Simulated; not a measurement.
# Sm4Te4, PBE: a self-consistent calculation at fixed positions

Program: an electronic-structure code (development build), plane waves with its own PAW datasets. The cell is strained, with displaced atoms. It was generated, and needn't be a real material.

## Input

Lengths are in Å, energies in eV and positions fractional. Keys for the starting density, mixing and convergence are left out.

```yaml
crystal:
  lattice:
    - [-3.293428, 6.950481, 3.325555]
    - [3.18861, -3.577591, 6.750995]
    - [3.12327, 3.41458, -0.048836]
  atoms:
    - { symbol: Sm, position: [0.988301, 0.007769, 0.983118] }
    - { symbol: Sm, position: [0.020951, 0.511773, 0.511155] }
    - { symbol: Sm, position: [0.494177, 0.74541, 0.793422] }
    - { symbol: Sm, position: [0.4689, 0.260416, 0.306003] }
    - { symbol: Te, position: [0.228764, 0.345129, 0.876771] }
    - { symbol: Te, position: [0.246513, 0.836059, 0.366296] }
    - { symbol: Te, position: [0.748734, 0.123731, 0.644309] }
    - { symbol: Te, position: [0.749191, 0.620749, 0.099859] }
kpoints:
  mp_grid: { grid: [3, 3, 4], shift: [0.0, 0.5, 0.0] }
magnetization:
  spin_polarized: false
scf:
  occupations: { method: fermi_dirac }
  lower_state_search: "off"
hamiltonian:
  pseudopotentials: { kind: paw }
  xc: pbe
basis:
  ecutwfc: 420
```

## Result

- Free energy: -60890.8315 eV per cell, -7611.3539 eV per atom (its zero depends on the PAW datasets)
- Energy extrapolated to zero smearing: -60889.0629 eV per cell
- Valence electrons: 128
- k-points at the start of the run: 19
- Spin: not polarised

Electrons near each atom are the smooth valence density's integral over a sphere (radii in Å: Sm 1.40, Te 1.40). The spheres may overlap, only waves up to 11 Å⁻¹ are summed, and the values aren't ionic charges.

| Atom | Electrons |
|---|---|
| Sm 1 | 13.65 |
| Sm 2 | 13.69 |
| Sm 3 | 13.67 |
| Sm 4 | 13.67 |
| Te 5 | 14.26 |
| Te 6 | 14.23 |
| Te 7 | 14.15 |
| Te 8 | 14.17 |

Long-wave Fourier components of the smooth valence density, as the integral over the cell of the density times exp(-iG·r), in electrons:

| h k l | d, Å | Re | Im |
|---|---|---|---|
| 0 1 0 | 8.134 | -2.24 | 0.65 |
| 1 0 0 | 7.752 | 2.21 | -3.96 |
| 1 -1 0 | 6.174 | 1.62 | 4.55 |
| 1 1 0 | 5.180 | -0.73 | 2.01 |
| 1 0 1 | 4.492 | -3.02 | 7.45 |
| 0 0 1 | 4.348 | 2.02 | 4.20 |
| 1 -1 1 | 4.119 | 3.02 | 5.04 |
| 0 2 0 | 4.067 | -9.13 | -4.12 |
| 1 -2 0 | 3.891 | -2.22 | 13.8 |
| 2 0 0 | 3.876 | -4.01 | -0.17 |
| 0 1 -1 | 3.841 | -3.49 | 0.10 |
| 0 1 1 | 3.828 | 5.69 | 6.41 |
| 1 1 1 | 3.768 | -2.59 | -14.0 |
| 2 -1 0 | 3.763 | -1.64 | 4.84 |

This state isn't known to be the ground state. Spin polarisation was switched off, and a magnetic state may lie much lower.
